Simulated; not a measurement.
# As2Cs2H4O8, PBE: a self-consistent calculation at fixed positions

Program: an electronic-structure code (development build), plane waves with its own PAW datasets. The cell is strained, with displaced atoms. It was generated, and needn't be a real material.

## Input

Lengths are in Å, energies in eV and positions fractional. Keys for the starting density, mixing and convergence are left out.

```yaml
crystal:
  lattice:
    - [-0.003202, 5.500655, 3.884165]
    - [0.012556, -5.509997, 3.897344]
    - [5.680749, -0.003502, -3.883911]
  atoms:
    - { symbol: As, position: [0.999838, 0.987024, 0.992248] }
    - { symbol: As, position: [0.746825, 0.256555, 0.509859] }
    - { symbol: Cs, position: [0.477543, 0.473005, 0.985206] }
    - { symbol: Cs, position: [0.241581, 0.749828, 0.497926] }
    - { symbol: H, position: [0.010385, 0.655722, 0.924581] }
    - { symbol: H, position: [0.727422, 0.093845, 0.082003] }
    - { symbol: H, position: [0.831902, 0.968622, 0.575072] }
    - { symbol: H, position: [0.394308, 0.255541, 0.426078] }
    - { symbol: O, position: [0.228618, 0.291857, 0.252273] }
    - { symbol: O, position: [0.021845, 0.973488, 0.753982] }
    - { symbol: O, position: [0.733919, 0.287274, 0.26361] }
    - { symbol: O, position: [0.028929, 0.468309, 0.744962] }
    - { symbol: O, position: [0.030768, 0.778403, 0.044363] }
    - { symbol: O, position: [0.733538, 0.981626, 0.961658] }
    - { symbol: O, position: [0.71616, 0.963397, 0.439695] }
    - { symbol: O, position: [0.536901, 0.276575, 0.554613] }
kpoints:
  mp_grid: { grid: [3, 3, 3], shift: [0.0, 0.0, 0.5] }
magnetization:
  spin_polarized: false
scf:
  occupations: { method: fermi_dirac }
  lower_state_search: "off"
hamiltonian:
  pseudopotentials: { kind: paw }
  xc: pbe
basis:
  ecutwfc: 420
```

## Result

- Free energy: -25656.3700 eV per cell, -1603.5231 eV per atom (its zero depends on the PAW datasets)
- Energy extrapolated to zero smearing: -25656.3700 eV per cell
- Valence electrons: 100
- k-points at the start of the run: 14
- Spin: not polarised

Electrons near each atom are the smooth valence density's integral over a sphere (radii in Å: As 1.40, Cs 1.40, H 0.66, O 0.95). The spheres may overlap, only waves up to 11 Å⁻¹ are summed, and the values aren't ionic charges.

| Atom | Electrons |
|---|---|
| As 1 | 16.55 |
| As 2 | 16.66 |
| Cs 3 | 6.71 |
| Cs 4 | 6.71 |
| H 5 | 1.31 |
| H 6 | 1.14 |
| H 7 | 1.07 |
| H 8 | 1.00 |
| O 9 | 5.62 |
| O 10 | 5.79 |
| O 11 | 5.72 |
| O 12 | 5.74 |
| O 13 | 6.12 |
| O 14 | 5.97 |
| O 15 | 5.89 |
| O 16 | 6.09 |

Long-wave Fourier components of the smooth valence density, as its integral over the cell times exp(-iG·r), in electrons:

| h k l | d, Å | Re | Im |
|---|---|---|---|
| 0 0 1 | 5.685 | -0.32 | 1.45 |
| 0 1 0 | 5.561 | 15.2 | -16.2 |
| 0 1 -1 | 5.543 | 16.3 | 16.2 |
| 1 0 0 | 5.543 | 16.7 | 16.0 |
| 1 0 -1 | 5.542 | 17.2 | -18.0 |
| 1 -1 0 | 5.505 | -0.28 | -1.46 |
| 1 -1 -1 | 3.961 | 30.3 | -0.50 |
| 1 -1 1 | 3.949 | 32.3 | 0.46 |
| 1 1 -1 | 3.891 | 0.67 | 0.78 |
| 0 1 1 | 3.261 | 3.12 | 17.7 |
| 1 0 1 | 3.255 | 17.4 | -1.41 |
| 1 0 -2 | 3.254 | -0.08 | 15.9 |
| 0 1 -2 | 3.251 | 18.7 | -0.64 |
| 1 1 0 | 3.215 | 27.2 | 21.3 |

This state isn't known to be the ground state.
